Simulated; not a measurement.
# TiS2, PBE: a self-consistent calculation at fixed positions

Program: an electronic-structure code (development build), plane waves with its own PAW datasets. The cell is a known structure type with other elements put in, at an estimated volume. It was generated, and needn't be a real material.

## Input

Lengths are in Å, energies in eV and positions fractional. Keys for the starting density, mixing and convergence are left out.

```yaml
crystal:
  lattice:
    - [3.386467, 0.0, 0.0]
    - [-1.693233, 2.93277, 0.0]
    - [0.0, 0.0, 5.750098]
  atoms:
    - { symbol: Ti, position: [0.0, 0.0, 0.0] }
    - { symbol: S, position: [0.3333, 0.6667, 0.2552] }
    - { symbol: S, position: [0.6667, 0.3333, 0.7448] }
kpoints:
  mp_grid: { grid: [6, 6, 3], shift: [0.0, 0.0, 0.0] }
magnetization:
  spin_polarized: false
scf:
  occupations: { method: fermi_dirac, width: 0.021 }
  lower_state_search: "off"
hamiltonian:
  pseudopotentials: { kind: paw }
  xc: pbe
basis:
  ecutwfc: 420
```

## Result

- Free energy: -4307.6164 eV per cell, -1435.8721 eV per atom (its zero depends on the PAW datasets)
- Energy extrapolated to zero smearing: -4307.6150 eV per cell
- Valence electrons: 24
- k-points at the start of the run: 34
- Spin: not polarised

Electrons near each atom are the smooth valence density's integral over a sphere (radii in Å: Ti 1.40, S 1.32). The spheres may overlap, only waves up to 11 Å⁻¹ are summed, and the values aren't ionic charges.

| Atom | Electrons |
|---|---|
| Ti 1 | 11.04 |
| S 2 | 5.34 |
| S 3 | 5.34 |

Long-wave Fourier components of the smooth valence density, as its integral over the cell times exp(-iG·r), in electrons:

| h k l | d, Å | Re | Im |
|---|---|---|---|
| 0 0 1 | 5.750 | 9.81 | 0.00 |
| 1 0 0 | 2.933 | 4.56 | 0.00 |
| 0 1 0 | 2.933 | 4.56 | 0.00 |
| 1 -1 0 | 2.933 | 4.56 | 0.00 |
| 0 0 2 | 2.875 | 2.14 | 0.00 |
| 0 1 1 | 2.613 | 9.86 | 0.00 |
| 0 1 -1 | 2.613 | 2.98 | 0.00 |
| 1 0 1 | 2.613 | 2.98 | 0.00 |
| 1 0 -1 | 2.613 | 9.86 | 0.00 |
| 1 -1 1 | 2.613 | 9.86 | 0.00 |
| 1 -1 -1 | 2.613 | 2.98 | 0.00 |
| 0 1 2 | 2.053 | 5.88 | 0.00 |
| 0 1 -2 | 2.053 | 5.84 | 0.00 |
| 1 0 2 | 2.053 | 5.84 | 0.00 |

This state isn't known to be the ground state.
